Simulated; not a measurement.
# Ni10Sb6, a composed functional: a self-consistent calculation at fixed positions

Program: an electronic-structure code (development build), plane waves with its own PAW datasets. The cell is a known structure type with other elements put in, at an estimated volume. It was generated, and needn't be a real material.

## Input

Lengths are in Å, energies in eV and positions fractional. Keys for the starting density, mixing and convergence are left out.

```yaml
crystal:
  lattice:
    - [10.758562, 0.0, 0.0]
    - [0.0, 5.467146, 0.0]
    - [0.0, 0.0, 4.138434]
  atoms:
    - { symbol: Ni, position: [0.23, 0.09, 0.0] }
    - { symbol: Ni, position: [0.77, 0.91, 0.0] }
    - { symbol: Ni, position: [0.73, 0.41, 0.0] }
    - { symbol: Ni, position: [0.27, 0.59, 0.0] }
    - { symbol: Sb, position: [0.15, 0.34, 0.5] }
    - { symbol: Sb, position: [0.85, 0.66, 0.5] }
    - { symbol: Sb, position: [0.65, 0.16, 0.5] }
    - { symbol: Sb, position: [0.35, 0.84, 0.5] }
    - { symbol: Ni, position: [0.0, 0.5, 0.0] }
    - { symbol: Ni, position: [0.5, 0.0, 0.0] }
    - { symbol: Ni, position: [0.39, 0.32, 0.5] }
    - { symbol: Ni, position: [0.61, 0.68, 0.5] }
    - { symbol: Ni, position: [0.89, 0.18, 0.5] }
    - { symbol: Ni, position: [0.11, 0.82, 0.5] }
    - { symbol: Sb, position: [0.0, 0.0, 0.0] }
    - { symbol: Sb, position: [0.5, 0.5, 0.0] }
kpoints:
  mp_grid: { grid: [2, 4, 4], shift: [0.5, 0.5, 0.0] }
magnetization:
  spin_polarized: false
scf:
  occupations: { method: fermi_dirac }
  lower_state_search: "off"
hamiltonian:
  pseudopotentials: { kind: paw }
  xc:
    exchange: { pbe: { weight: 1.0, kappa: 0.833, mu: 0.1571 } }
    correlation: pbesol
basis:
  ecutwfc: 420
```

## Result

- Free energy: -96830.4670 eV per cell, -6051.9042 eV per atom (its zero depends on the PAW datasets)
- Energy extrapolated to zero smearing: -96830.2902 eV per cell
- Valence electrons: 270
- k-points at the start of the run: 6
- Spin: not polarised

Electrons near each atom are the smooth valence density's integral over a sphere (radii in Å: Ni 1.38, Sb 1.40). The spheres may overlap, only waves up to 11 Å⁻¹ are summed, and the values aren't ionic charges.

| Atom | Electrons |
|---|---|
| Ni 1 | 17.66 |
| Ni 2 | 17.66 |
| Ni 3 | 17.66 |
| Ni 4 | 17.66 |
| Sb 5 | 13.24 |
| Sb 6 | 13.24 |
| Sb 7 | 13.24 |
| Sb 8 | 13.24 |
| Ni 9 | 17.53 |
| Ni 10 | 17.53 |
| Ni 11 | 17.73 |
| Ni 12 | 17.73 |
| Ni 13 | 17.73 |
| Ni 14 | 17.73 |
| Sb 15 | 13.46 |
| Sb 16 | 13.46 |

Long-wave Fourier components of the smooth valence density, as its integral over the cell times exp(-iG·r), in electrons:

| h k l | d, Å | Re | Im |
|---|---|---|---|
| 2 0 0 | 5.379 | -8.99 | 0.00 |
| 1 1 0 | 4.874 | 4.58 | 0.00 |
| 1 -1 0 | 4.874 | 4.58 | 0.00 |
| 0 0 1 | 4.138 | 8.84 | 0.00 |
| 2 1 0 | 3.834 | 11.7 | 0.00 |
| 2 -1 0 | 3.834 | -11.7 | 0.00 |
| 2 0 1 | 3.280 | -6.55 | 0.00 |
| 2 0 -1 | 3.280 | -6.55 | 0.00 |
| 1 1 1 | 3.155 | -10.2 | 0.00 |
| 1 1 -1 | 3.155 | -10.2 | 0.00 |
| 1 -1 1 | 3.155 | -10.2 | 0.00 |
| 1 -1 -1 | 3.155 | -10.2 | 0.00 |
| 3 1 0 | 2.999 | -19.8 | 0.00 |
| 3 -1 0 | 2.999 | -19.8 | 0.00 |

This state isn't known to be the ground state.
